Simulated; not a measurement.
# Si2RuPd2, PBE: a self-consistent calculation at fixed positions

Program: an electronic-structure code (development build), plane waves with its own PAW datasets. The cell is a known structure type with other elements put in, at an estimated volume. It was generated, and needn't be a real material.

## Input

Lengths are in Å, energies in eV and positions fractional. Keys for the starting density, mixing and convergence are left out.

```yaml
crystal:
  lattice:
    - [0.0, 4.059351, 0.0]
    - [4.059351, 0.0, 0.0]
    - [2.029676, 2.029676, -4.737349]
  atoms:
    - { symbol: Si, position: [0.383, 0.383, 0.234] }
    - { symbol: Si, position: [0.617, 0.617, 0.766] }
    - { symbol: Ru, position: [0.0, 0.0, 0.0] }
    - { symbol: Pd, position: [0.75, 0.25, 0.5] }
    - { symbol: Pd, position: [0.25, 0.75, 0.5] }
kpoints:
  mp_grid: { grid: [5, 5, 4], shift: [0.5, 0.5, 0.0] }
magnetization:
  spin_polarized: false
scf:
  occupations: { method: fermi_dirac }
  lower_state_search: "off"
hamiltonian:
  pseudopotentials: { kind: paw }
  xc: pbe
basis:
  ecutwfc: 420
```

## Result

- Free energy: -21096.3799 eV per cell, -4219.2760 eV per atom (its zero depends on the PAW datasets)
- Energy extrapolated to zero smearing: -21096.3309 eV per cell
- Valence electrons: 60
- k-points at the start of the run: 33
- Spin: not polarised

Electrons near each atom are the smooth valence density's integral over a sphere (radii in Å: Si 1.40, Ru 1.40, Pd 1.40). The spheres may overlap, only waves up to 11 Å⁻¹ are summed, and the values aren't ionic charges.

| Atom | Electrons |
|---|---|
| Si 1 | 3.83 |
| Si 2 | 3.83 |
| Ru 3 | 14.69 |
| Pd 4 | 17.64 |
| Pd 5 | 17.64 |

Long-wave Fourier components of the smooth valence density, as its integral over the cell times exp(-iG·r), in electrons:

| h k l | d, Å | Re | Im |
|---|---|---|---|
| 0 0 1 | 4.737 | -16.4 | 0.00 |
| 0 1 0 | 3.731 | 8.84 | 0.00 |
| 0 1 1 | 3.731 | 8.84 | 0.00 |
| 1 0 0 | 3.731 | 8.84 | 0.00 |
| 1 0 1 | 3.731 | 8.84 | 0.00 |
| 1 1 1 | 2.870 | -11.4 | 0.00 |
| 1 -1 0 | 2.870 | -11.4 | 0.00 |
| 0 1 2 | 2.493 | 8.49 | 0.00 |
| 0 1 -1 | 2.493 | 8.49 | 0.00 |
| 1 0 2 | 2.493 | 8.49 | 0.00 |
| 1 0 -1 | 2.493 | 8.49 | 0.00 |
| 1 1 0 | 2.455 | 27.1 | 0.00 |
| 1 1 2 | 2.455 | 27.1 | 0.00 |
| 1 -1 1 | 2.455 | 27.1 | 0.00 |

This state isn't known to be the ground state.
